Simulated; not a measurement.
# DyC2Co, a composed functional: a self-consistent calculation at fixed positions

Program: an electronic-structure code (development build), plane waves with its own PAW datasets. The cell is a known structure type with other elements put in, at an estimated volume. It was generated, and needn't be a real material.

## Input

Lengths are in Å, energies in eV and positions fractional. Keys for the starting density, mixing and convergence are left out.

```yaml
crystal:
  lattice:
    - [-3.522242, 0.0, 0.0]
    - [0.0, -2.226192, 2.983791]
    - [0.0, 2.226192, 2.983791]
  atoms:
    - { symbol: Dy, position: [0.0, 0.0, 0.0], spin: -5.0 }
    - { symbol: C, position: [0.5, 0.145, 0.453], spin: 0.0 }
    - { symbol: C, position: [0.5, 0.453, 0.145], spin: 0.0 }
    - { symbol: Co, position: [0.5, 0.622, 0.622], spin: 3.0 }
kpoints:
  mp_grid: { grid: [3, 3, 3], shift: [0, 0, 0] }
magnetization:
  spin_polarized: true
scf:
  occupations: { method: cold, width: 0.0201 }
hamiltonian:
  pseudopotentials: { kind: paw }
  xc: { exchange: pbe, correlation: pbe, exx: { coeff: 0.058 } }
basis:
  ecutwfc: 420
```

## Result

The hybrid ran on the mesh above. Its free energy and density were then corrected to a 5×5×5 mesh, by adding the change that a PBE run showed between the two meshes.

- Free energy: -16233.6711 eV per cell, -4058.4178 eV per atom (its zero depends on the PAW datasets)
- Valence electrons: 45
- Spin: collinear
- Total spin moment of the cell: about -5.0 μB

Electrons near each atom are the smooth valence density's integral over a sphere (radii in Å: Dy 1.40, C 1.06, Co 1.39). The spheres may overlap, only waves up to 11 Å⁻¹ are summed, and the values aren't ionic charges. The spin moments are the program's own, from other spheres that don't overlap.

| Atom | Electrons | Spin moment, μB |
|---|---|---|
| Dy 1 | 17.89 | -4.82 |
| C 2 | 4.31 | 0.01 |
| C 3 | 4.30 | 0.00 |
| Co 4 | 17.70 | -0.02 |

Long-wave Fourier components of the smooth valence density, as its integral over the cell times exp(-iG·r), in electrons:

| h k l | d, Å | Re | Im |
|---|---|---|---|
| 0 0 1 | 3.569 | 3.28 | 6.59 |
| 0 1 0 | 3.569 | 3.28 | 6.59 |
| 1 0 0 | 3.522 | -5.09 | 0.00 |
| 0 1 1 | 2.984 | 9.10 | -9.94 |
| 1 0 1 | 2.507 | 19.6 | -5.86 |
| 1 0 -1 | 2.507 | 19.6 | 5.86 |
| 1 1 0 | 2.507 | 19.6 | -5.86 |
| 1 -1 0 | 2.507 | 19.6 | 5.87 |
| 1 1 1 | 2.277 | 12.1 | 8.75 |
| 1 -1 -1 | 2.277 | 12.1 | -8.75 |
| 0 1 -1 | 2.226 | 18.9 | 0.00 |
| 1 1 -1 | 1.882 | -0.34 | 0.00 |
| 1 -1 1 | 1.882 | -0.34 | 0.00 |
| 0 1 2 | 1.816 | 14.2 | 7.15 |

This state isn't known to be the ground state. An open f shell has many self-consistent states, and a run often ends in a higher one.
